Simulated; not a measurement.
# Bi2IPt4Ag, PBE: a self-consistent calculation at fixed positions

Program: an electronic-structure code (development build), plane waves with its own PAW datasets. The cell is a known structure type with other elements put in, at an estimated volume. It was generated, and needn't be a real material.

## Input

Lengths are in Å, energies in eV and positions fractional. Keys for the starting density, mixing and convergence are left out.

```yaml
crystal:
  lattice:
    - [4.074098, 0.0, 0.0]
    - [0.0, 4.074098, 0.0]
    - [0.0, 0.0, 10.043992]
  atoms:
    - { symbol: Bi, position: [0.5, 0.5, 0.7428] }
    - { symbol: Bi, position: [0.5, 0.5, 0.2572] }
    - { symbol: I, position: [0.0, 0.0, 0.5] }
    - { symbol: Pt, position: [0.5, 0.0, 0.86] }
    - { symbol: Pt, position: [0.0, 0.5, 0.86] }
    - { symbol: Pt, position: [0.5, 0.0, 0.14] }
    - { symbol: Pt, position: [0.0, 0.5, 0.14] }
    - { symbol: Ag, position: [0.0, 0.0, 0.0] }
kpoints:
  mp_grid: { grid: [5, 5, 2], shift: [0.5, 0.5, 0.5] }
magnetization:
  spin_polarized: false
scf:
  occupations: { method: fermi_dirac, width: 0.0481 }
  lower_state_search: "off"
hamiltonian:
  pseudopotentials: { kind: paw }
  xc: pbe
basis:
  ecutwfc: 420
```

## Result

- Free energy: -89978.8531 eV per cell, -11247.3566 eV per atom (its zero depends on the PAW datasets)
- Energy extrapolated to zero smearing: -89978.8456 eV per cell
- Valence electrons: 138
- k-points at the start of the run: 6
- Spin: not polarised

Electrons near each atom are the smooth valence density's integral over a sphere (radii in Å: Bi 1.40, I 1.40, Pt 1.40, Ag 1.40). The spheres may overlap, only waves up to 11 Å⁻¹ are summed, and the values aren't ionic charges.

| Atom | Electrons |
|---|---|
| Bi 1 | 13.69 |
| Bi 2 | 13.69 |
| I 3 | 15.07 |
| Pt 4 | 17.62 |
| Pt 5 | 17.62 |
| Pt 6 | 17.62 |
| Pt 7 | 17.62 |
| Ag 8 | 19.13 |

Long-wave Fourier components of the smooth valence density, as its integral over the cell times exp(-iG·r), in electrons:

| h k l | d, Å | Re | Im |
|---|---|---|---|
| 0 0 1 | 10.044 | 44.4 | 0.00 |
| 0 0 2 | 5.022 | -4.03 | 0.00 |
| 0 1 0 | 4.074 | 7.21 | 0.00 |
| 1 0 0 | 4.074 | 7.21 | 0.00 |
| 0 1 1 | 3.775 | 3.28 | 0.00 |
| 0 1 -1 | 3.775 | 3.28 | 0.00 |
| 1 0 1 | 3.775 | 3.28 | 0.00 |
| 1 0 -1 | 3.775 | 3.28 | 0.00 |
| 0 0 3 | 3.348 | -37.0 | 0.00 |
| 0 1 2 | 3.164 | 40.2 | 0.00 |
| 0 1 -2 | 3.164 | 40.2 | 0.00 |
| 1 0 2 | 3.164 | 40.2 | 0.00 |
| 1 0 -2 | 3.164 | 40.2 | 0.00 |
| 1 1 0 | 2.881 | -4.84 | 0.00 |

This state isn't known to be the ground state.
